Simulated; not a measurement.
# Fe4Al2, revPBE: a self-consistent calculation at fixed positions

Program: an electronic-structure code (development build), plane waves with its own PAW datasets. The cell is disordered. It was generated, and needn't be a real material.

## Input

Lengths are in Å, energies in eV and positions fractional. Keys for the starting density, mixing and convergence are left out.

```yaml
crystal:
  lattice:
    - [4.234207, 0.284656, -0.166367]
    - [-0.460784, 4.65715, -0.576194]
    - [-0.010577, 0.856448, 3.8861]
  atoms:
    - { symbol: Fe, position: [0.984843, 0.540875, 0.088125] }
    - { symbol: Fe, position: [0.840962, 0.07136, 0.482538] }
    - { symbol: Fe, position: [0.329113, 0.912754, 0.28421] }
    - { symbol: Fe, position: [0.500868, 0.686079, 0.801397] }
    - { symbol: Al, position: [0.304169, 0.184952, 0.780857] }
    - { symbol: Al, position: [0.485835, 0.43092, 0.319253] }
kpoints:
  mp_grid: { grid: [4, 4, 5], shift: [0.5, 0.5, 0.5] }
magnetization:
  spin_polarized: false
scf:
  occupations: { method: fermi_dirac }
  lower_state_search: "off"
hamiltonian:
  pseudopotentials: { kind: paw }
  xc: revpbe
basis:
  ecutwfc: 420
```

## Result

- Free energy: -19010.0972 eV per cell, -3168.3495 eV per atom (its zero depends on the PAW datasets)
- Energy extrapolated to zero smearing: -19009.8819 eV per cell
- Valence electrons: 70
- k-points at the start of the run: 40
- Spin: not polarised

Electrons near each atom are the smooth valence density's integral over a sphere (radii in Å: Fe 1.40, Al 1.40). The spheres may overlap, only waves up to 11 Å⁻¹ are summed, and the values aren't ionic charges.

| Atom | Electrons |
|---|---|
| Fe 1 | 15.75 |
| Fe 2 | 15.77 |
| Fe 3 | 16.27 |
| Fe 4 | 16.16 |
| Al 5 | 2.80 |
| Al 6 | 3.12 |

Long-wave Fourier components of the smooth valence density, as its integral over the cell times exp(-iG·r), in electrons:

| h k l | d, Å | Re | Im |
|---|---|---|---|
| 0 1 0 | 4.693 | 4.63 | 15.3 |
| 1 0 0 | 4.244 | -1.08 | -0.59 |
| 0 0 1 | 3.961 | -0.80 | -8.60 |
| 1 -1 0 | 3.186 | -14.1 | 11.9 |
| 0 1 1 | 3.176 | -26.5 | 1.20 |
| 1 1 0 | 3.111 | 3.53 | -14.2 |
| 1 0 -1 | 2.931 | 8.92 | 5.30 |
| 0 1 -1 | 2.897 | -19.5 | 17.7 |
| 1 0 1 | 2.861 | -6.48 | -17.9 |
| 1 -1 -1 | 2.587 | 8.49 | -26.8 |
| 1 1 1 | 2.500 | -15.5 | 2.54 |
| 1 1 -1 | 2.396 | -15.9 | -11.7 |
| 1 -1 1 | 2.390 | -19.9 | 8.13 |
| 0 2 0 | 2.347 | 12.2 | -10.7 |

This state isn't known to be the ground state.
